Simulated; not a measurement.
# La3Mg3Tl3, a composed functional: a self-consistent calculation at fixed positions

Program: an electronic-structure code (development build), plane waves with its own PAW datasets. The cell is a known structure type with other elements put in, at an estimated volume, with no exact symmetry. It was generated, and needn't be a real material.

## Input

Lengths are in Å, energies in eV and positions fractional. Keys for the starting density, mixing and convergence are left out.

```yaml
crystal:
  lattice:
    - [7.88627811, -0.00812299, -0.02358257]
    - [-3.95017416, 6.82811119, 0.04509702]
    - [-0.01442303, 0.02352078, 4.77906956]
  atoms:
    - { symbol: La, position: [0.421898, 0.998772, 0.991247] }
    - { symbol: La, position: [0.579172, 0.573611, 0.004732] }
    - { symbol: La, position: [0.99752, 0.418884, 0.995149] }
    - { symbol: Mg, position: [0.761031, 0.002112, 0.500741] }
    - { symbol: Mg, position: [0.24003, 0.244827, 0.495564] }
    - { symbol: Mg, position: [0.003729, 0.756792, 0.500065] }
    - { symbol: Tl, position: [0.004969, 0.002782, 0.003794] }
    - { symbol: Tl, position: [0.665664, 0.334763, 0.516516] }
    - { symbol: Tl, position: [0.330976, 0.675425, 0.505718] }
kpoints:
  mp_grid: { grid: [3, 3, 4], shift: [0.5, 0.0, 0.0] }
magnetization:
  spin_polarized: false
scf:
  occupations: { method: fermi_dirac }
  lower_state_search: "off"
hamiltonian:
  pseudopotentials: { kind: paw }
  xc: { exchange: r2scan, correlation: pbe }
basis:
  ecutwfc: 500
```

## Result

- Free energy: -58945.5242 eV per cell, -6549.5027 eV per atom (its zero depends on the PAW datasets)
- Energy extrapolated to zero smearing: -58945.4860 eV per cell
- Valence electrons: 102
- k-points at the start of the run: 19
- Spin: not polarised

Electrons near each atom are the smooth valence density's integral over a sphere (radii in Å: La 1.40, Mg 1.40, Tl 1.40). The spheres may overlap, only waves up to 11 Å⁻¹ are summed, and the values aren't ionic charges.

| Atom | Electrons |
|---|---|
| La 1 | 8.15 |
| La 2 | 8.13 |
| La 3 | 8.14 |
| Mg 4 | 8.84 |
| Mg 5 | 8.85 |
| Mg 6 | 8.85 |
| Tl 7 | 11.44 |
| Tl 8 | 11.49 |
| Tl 9 | 11.48 |

Long-wave Fourier components of the smooth valence density, as its integral over the cell times exp(-iG·r), in electrons:

| h k l | d, Å | Re | Im |
|---|---|---|---|
| 1 -1 0 | 6.834 | 2.51 | -0.62 |
| 0 1 0 | 6.824 | 3.50 | -0.28 |
| 1 0 0 | 6.822 | 3.70 | -0.51 |
| 0 0 1 | 4.779 | -14.3 | 1.37 |
| 1 -2 0 | 3.944 | 12.0 | 6.77 |
| 2 -1 0 | 3.943 | 12.8 | -3.86 |
| 1 1 0 | 3.937 | 13.4 | 3.82 |
| 1 -1 -1 | 3.935 | 4.71 | 1.54 |
| 0 1 1 | 3.933 | 4.94 | -1.03 |
| 1 0 -1 | 3.915 | 4.91 | 0.96 |
| 1 0 1 | 3.914 | 3.80 | -0.63 |
| 1 -1 1 | 3.898 | 5.79 | -1.81 |
| 0 1 -1 | 3.897 | 4.02 | -0.07 |
| 2 -2 0 | 3.417 | 3.37 | -0.23 |

This state isn't known to be the ground state.
